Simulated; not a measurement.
# Ni8S8Tl4, LDA: a self-consistent calculation at fixed positions

Program: an electronic-structure code (development build), plane waves with its own PAW datasets. The cell is disordered. It was generated, and needn't be a real material.

## Input

Lengths are in Å, energies in eV and positions fractional. Keys for the starting density, mixing and convergence are left out.

```yaml
crystal:
  lattice:
    - [8.234801, -1.545752, 0.830403]
    - [-0.209943, 6.813379, 0.372537]
    - [0.555073, -0.061397, 7.548564]
  atoms:
    - { symbol: Ni, position: [0.314518, 0.916316, 0.114849], spin: 2.0 }
    - { symbol: Ni, position: [0.294841, 0.661326, 0.7733], spin: 2.0 }
    - { symbol: Ni, position: [0.699588, 0.297986, 0.896855], spin: 2.0 }
    - { symbol: Ni, position: [0.17723, 0.505337, 0.165039], spin: 2.0 }
    - { symbol: Ni, position: [0.976924, 0.132897, 0.879828], spin: 2.0 }
    - { symbol: Ni, position: [0.223023, 0.319553, 0.585521], spin: 2.0 }
    - { symbol: Ni, position: [0.660024, 0.881053, 0.955467], spin: 2.0 }
    - { symbol: Ni, position: [0.981127, 0.549315, 0.611936], spin: 2.0 }
    - { symbol: S, position: [0.667951, 0.248654, 0.517974], spin: 0.0 }
    - { symbol: S, position: [0.00483, 0.751227, 0.904532], spin: 0.0 }
    - { symbol: S, position: [0.463531, 0.038282, 0.773968], spin: 0.0 }
    - { symbol: S, position: [0.751495, 0.110242, 0.215256], spin: 0.0 }
    - { symbol: S, position: [0.328153, 0.991418, 0.496987], spin: 0.0 }
    - { symbol: S, position: [0.968581, 0.237334, 0.408485], spin: 0.0 }
    - { symbol: S, position: [0.937191, 0.86125, 0.41344], spin: 0.0 }
    - { symbol: S, position: [0.283771, 0.252858, 0.937301], spin: 0.0 }
    - { symbol: Tl, position: [0.521778, 0.743639, 0.330492], spin: 0.0 }
    - { symbol: Tl, position: [0.640932, 0.616933, 0.66476], spin: 0.0 }
    - { symbol: Tl, position: [0.458499, 0.310617, 0.225782], spin: 0.0 }
    - { symbol: Tl, position: [0.822533, 0.53137, 0.223678], spin: 0.0 }
kpoints:
  mp_grid: { grid: [3, 3, 3], shift: [0.0, 0.5, 0.5] }
magnetization:
  spin_polarized: true
scf:
  occupations: { method: cold, width: 0.011 }
hamiltonian:
  pseudopotentials: { kind: paw }
  xc: lda
basis:
  ecutwfc: 420
```

## Result

- Free energy: -97712.9203 eV per cell, -4885.6460 eV per atom (its zero depends on the PAW datasets)
- Energy extrapolated to zero smearing: -97712.9204 eV per cell
- Valence electrons: 244
- k-points at the start of the run: 14
- Spin: collinear

Electrons near each atom are the smooth valence density's integral over a sphere (radii in Å: Ni 1.38, S 1.32, Tl 1.40). The spheres may overlap, only waves up to 11 Å⁻¹ are summed, and the values aren't ionic charges. The spin moments are the program's own, from other spheres that don't overlap.

| Atom | Electrons | Spin moment, μB |
|---|---|---|
| Ni 1 | 17.06 | 0.27 |
| Ni 2 | 17.02 | 0.44 |
| Ni 3 | 17.10 | 0.25 |
| Ni 4 | 17.05 | 0.34 |
| Ni 5 | 16.97 | 0.84 |
| Ni 6 | 17.05 | 0.50 |
| Ni 7 | 17.10 | 0.06 |
| Ni 8 | 17.04 | 0.39 |
| S 9 | 5.12 | -0.01 |
| S 10 | 4.99 | 0.10 |
| S 11 | 5.06 | -0.02 |
| S 12 | 5.10 | 0.01 |
| S 13 | 5.06 | 0.02 |
| S 14 | 5.05 | 0.01 |
| S 15 | 5.02 | 0.02 |
| S 16 | 5.04 | 0.05 |
| Tl 17 | 11.27 | 0.00 |
| Tl 18 | 11.24 | 0.00 |
| Tl 19 | 11.27 | 0.01 |
| Tl 20 | 11.29 | 0.00 |

Long-wave Fourier components of the smooth valence density, as its integral over the cell times exp(-iG·r), in electrons:

| h k l | d, Å | Re | Im |
|---|---|---|---|
| 1 0 0 | 8.094 | -2.55 | -9.41 |
| 0 0 1 | 7.431 | 22.7 | 14.5 |
| 0 1 0 | 6.655 | -22.0 | -3.67 |
| 1 0 1 | 6.061 | -16.0 | 22.3 |
| 1 -1 0 | 5.801 | -24.3 | 21.9 |
| 0 1 1 | 5.175 | 34.0 | -1.94 |
| 1 0 -1 | 5.030 | -4.51 | -3.14 |
| 0 1 -1 | 4.765 | 25.5 | 3.95 |
| 1 -1 1 | 4.713 | -28.0 | 12.2 |
| 1 1 0 | 4.664 | -14.6 | -6.17 |
| 1 -1 -1 | 4.444 | -3.55 | 7.11 |
| 1 1 1 | 4.280 | 25.2 | 14.2 |
| 2 0 0 | 4.047 | -25.2 | -5.51 |
| 2 0 1 | 3.867 | -10.6 | -8.39 |

This state isn't known to be the ground state.
